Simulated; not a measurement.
# BiAgCs2Br6, r2SCAN with spin-orbit coupling: a self-consistent calculation at fixed positions

Program: an electronic-structure code (development build), plane waves with its own PAW datasets. The cell is a known structure type with other elements put in, then strained and with its atoms displaced. It was generated, and needn't be a real material.

## Input

Lengths are in Å, energies in eV and positions fractional. Keys for the starting density, mixing and convergence are left out.

```yaml
crystal:
  lattice:
    - [-0.200718, 5.548361, 5.56381]
    - [5.442276, -0.100956, 5.464048]
    - [5.432141, 5.438463, -0.090821]
  atoms:
    - { symbol: Bi, position: [0.998197, 0.000293, 0.985448] }
    - { symbol: Ag, position: [0.525493, 0.452472, 0.510274] }
    - { symbol: Cs, position: [0.718909, 0.761307, 0.751493] }
    - { symbol: Cs, position: [0.26263, 0.237001, 0.225673] }
    - { symbol: Br, position: [0.738437, 0.784712, 0.237488] }
    - { symbol: Br, position: [0.233617, 0.269127, 0.736116] }
    - { symbol: Br, position: [0.257047, 0.73808, 0.729078] }
    - { symbol: Br, position: [0.723126, 0.249287, 0.24191] }
    - { symbol: Br, position: [0.717186, 0.278183, 0.761603] }
    - { symbol: Br, position: [0.256041, 0.756293, 0.238879] }
kpoints:
  mp_grid: { grid: [3, 3, 3], shift: [0.0, 0.5, 0.0] }
magnetization:
  noncollinear: true
  spin_orbit: true
scf:
  occupations: { method: cold, width: 0.0135 }
hamiltonian:
  pseudopotentials: { kind: paw_fr }
  xc: r2scan
basis:
  ecutwfc: 500
```

## Result

- Free energy: -48068.5370 eV per cell, -4806.8537 eV per atom (its zero depends on the PAW datasets)
- Energy extrapolated to zero smearing: -48068.5370 eV per cell
- Valence electrons: 94
- k-points at the start of the run: 14
- Spin: spinor wavefunctions, with every site's spin moment under 0.01 μB

Electrons near each atom are the smooth valence density's integral over a sphere (radii in Å: Bi 1.40, Ag 1.40, Cs 1.40, Br 1.40). The spheres may overlap, only waves up to 11 Å⁻¹ are summed, and the values aren't ionic charges.

| Atom | Electrons |
|---|---|
| Bi 1 | 12.69 |
| Ag 2 | 18.01 |
| Cs 3 | 6.67 |
| Cs 4 | 6.68 |
| Br 5 | 6.14 |
| Br 6 | 6.14 |
| Br 7 | 6.10 |
| Br 8 | 6.15 |
| Br 9 | 6.20 |
| Br 10 | 6.09 |

Long-wave Fourier components of the smooth valence density, as its integral over the cell times exp(-iG·r), in electrons:

| h k l | d, Å | Re | Im |
|---|---|---|---|
| 1 0 0 | 6.562 | -8.75 | 2.54 |
| 0 1 0 | 6.408 | -3.45 | -5.07 |
| 0 0 1 | 6.391 | -3.20 | 2.28 |
| 1 1 1 | 6.253 | -3.53 | -0.01 |
| 1 1 0 | 5.557 | 26.8 | 3.35 |
| 1 0 1 | 5.541 | 26.4 | -1.46 |
| 0 1 1 | 5.532 | 26.5 | 0.41 |
| 1 -1 0 | 3.991 | 23.7 | -5.65 |
| 1 0 -1 | 3.990 | 24.9 | -1.43 |
| 2 1 1 | 3.925 | 24.5 | 2.40 |
| 0 1 -1 | 3.922 | 24.4 | 6.33 |
| 1 2 1 | 3.855 | 24.0 | 5.89 |
| 1 1 2 | 3.843 | 24.7 | 2.40 |
| 1 -1 -1 | 3.406 | -2.43 | 4.08 |

This state isn't known to be the ground state.
